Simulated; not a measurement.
# HgPr, HSE06: a self-consistent calculation at fixed positions

Program: an electronic-structure code (development build), plane waves with its own PAW datasets. The cell is a known structure type with other elements put in, at an estimated volume. It was generated, and needn't be a real material.

## Input

Lengths are in Å, energies in eV and positions fractional. Keys for the starting density, mixing and convergence are left out.

```yaml
crystal:
  lattice:
    - [3.797213, 0.0, 0.0]
    - [0.0, 3.797213, 0.0]
    - [0.0, 0.0, 3.797213]
  atoms:
    - { symbol: Hg, position: [0.0, 0.0, 0.0] }
    - { symbol: Pr, position: [0.5, 0.5, 0.5] }
kpoints:
  mp_grid: { grid: [3, 3, 3], shift: [0, 0, 0] }
magnetization:
  spin_polarized: false
scf:
  occupations: { method: fermi_dirac }
hamiltonian:
  pseudopotentials: { kind: paw }
  xc: hse06
basis:
  ecutwfc: 420
```

## Result

The hybrid ran on the mesh above. Its free energy and density were then corrected to a 5×5×5 mesh, by adding the change that a PBE run showed between the two meshes.

- Free energy: -20753.8599 eV per cell, -10376.9299 eV per atom (its zero depends on the PAW datasets)
- Valence electrons: 33
- k-points at the start of the run: 4
- Spin: not polarised

Electrons near each atom are the smooth valence density's integral over a sphere (radii in Å: Hg 1.40, Pr 1.40). The spheres may overlap, only waves up to 11 Å⁻¹ are summed, and the values aren't ionic charges.

| Atom | Electrons |
|---|---|
| Hg 1 | 18.68 |
| Pr 2 | 10.35 |

Long-wave Fourier components of the smooth valence density, as its integral over the cell times exp(-iG·r), in electrons:

| h k l | d, Å | Re | Im |
|---|---|---|---|
| 0 0 1 | 3.797 | 7.45 | 0.00 |
| 0 1 0 | 3.797 | 7.45 | 0.00 |
| 1 0 0 | 3.797 | 7.45 | 0.00 |
| 0 1 1 | 2.685 | 15.9 | 0.00 |
| 0 1 -1 | 2.685 | 15.9 | 0.00 |
| 1 0 1 | 2.685 | 15.9 | 0.00 |
| 1 0 -1 | 2.685 | 15.9 | 0.00 |
| 1 1 0 | 2.685 | 15.9 | 0.00 |
| 1 -1 0 | 2.685 | 15.9 | 0.00 |
| 1 1 1 | 2.192 | 5.65 | 0.00 |
| 1 1 -1 | 2.192 | 5.65 | 0.00 |
| 1 -1 1 | 2.192 | 5.65 | 0.00 |
| 1 -1 -1 | 2.192 | 5.65 | 0.00 |
| 0 0 2 | 1.899 | 9.06 | 0.00 |

A later search on this cell and these settings reached a lower state, so the state above isn't the ground state.
